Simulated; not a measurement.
# Se2GaRb, PBE: a self-consistent calculation at fixed positions

Program: an electronic-structure code (development build), plane waves with its own PAW datasets. The cell is a known structure type with other elements put in, then strained and with its atoms displaced. It was generated, and needn't be a real material. It carries a charge of -1 e.

## Input

Lengths are in Å, energies in eV and positions fractional. Keys for the starting density, mixing and convergence are left out.

```yaml
crystal:
  lattice:
    - [4.120195, -0.051021, 0.043613]
    - [-2.104283, 3.630553, 0.018882]
    - [0.111964, -2.314476, 7.627565]
  atoms:
    - { symbol: Se, position: [0.219891, 0.458962, 0.698899], spin: 0.25 }
    - { symbol: Se, position: [0.757457, 0.534428, 0.305047], spin: 0.25 }
    - { symbol: Ga, position: [0.510626, 0.002434, 0.494575], spin: 0.25 }
    - { symbol: Rb, position: [0.02274, 0.02125, 0.000356], spin: 0.25 }
kpoints:
  mp_grid: { grid: [5, 5, 3], shift: [0.5, 0.0, 0.5] }
magnetization:
  spin_polarized: true
scf:
  occupations: { method: fermi_dirac, width: 0.034 }
hamiltonian:
  pseudopotentials: { kind: paw }
  xc: pbe
basis:
  ecutwfc: 420
total_charge: -1.0
```

## Result

- Free energy: -17983.8722 eV per cell, -4495.9681 eV per atom (its zero depends on the PAW datasets)
- Energy extrapolated to zero smearing: -17983.8641 eV per cell
- Valence electrons: 55
- k-points at the start of the run: 38
- Spin: collinear, with every site's spin moment under 0.01 μB

Electrons near each atom are the smooth valence density's integral over a sphere (radii in Å: Se 1.40, Ga 1.40, Rb 1.40). The spheres may overlap, only waves up to 11 Å⁻¹ are summed, and the values aren't ionic charges.

| Atom | Electrons |
|---|---|
| Se 1 | 15.04 |
| Se 2 | 15.06 |
| Ga 3 | 11.76 |
| Rb 4 | 7.55 |

Long-wave Fourier components of the smooth valence density, as the integral over the cell of the density times exp(-iG·r), in electrons:

| h k l | d, Å | Re | Im |
|---|---|---|---|
| 0 0 1 | 7.652 | -14.2 | -0.29 |
| 0 0 2 | 3.826 | -4.37 | 1.14 |
| 1 -1 0 | 3.567 | -1.89 | 0.59 |
| 0 1 -1 | 3.547 | -2.49 | -0.10 |
| 1 0 0 | 3.513 | -1.98 | 0.12 |
| 0 1 0 | 3.461 | -8.63 | -1.29 |
| 1 -1 1 | 3.455 | -8.69 | -1.11 |
| 1 0 -1 | 3.353 | -8.57 | -3.53 |
| 1 0 1 | 3.053 | 33.2 | 0.27 |
| 1 -1 -1 | 3.049 | 33.2 | 0.45 |
| 0 1 -2 | 3.020 | 33.2 | -0.38 |
| 0 1 1 | 2.867 | 6.43 | -0.60 |
| 1 -1 2 | 2.850 | 6.00 | 0.08 |
| 1 0 -2 | 2.762 | 5.77 | 1.67 |

This state isn't known to be the ground state.
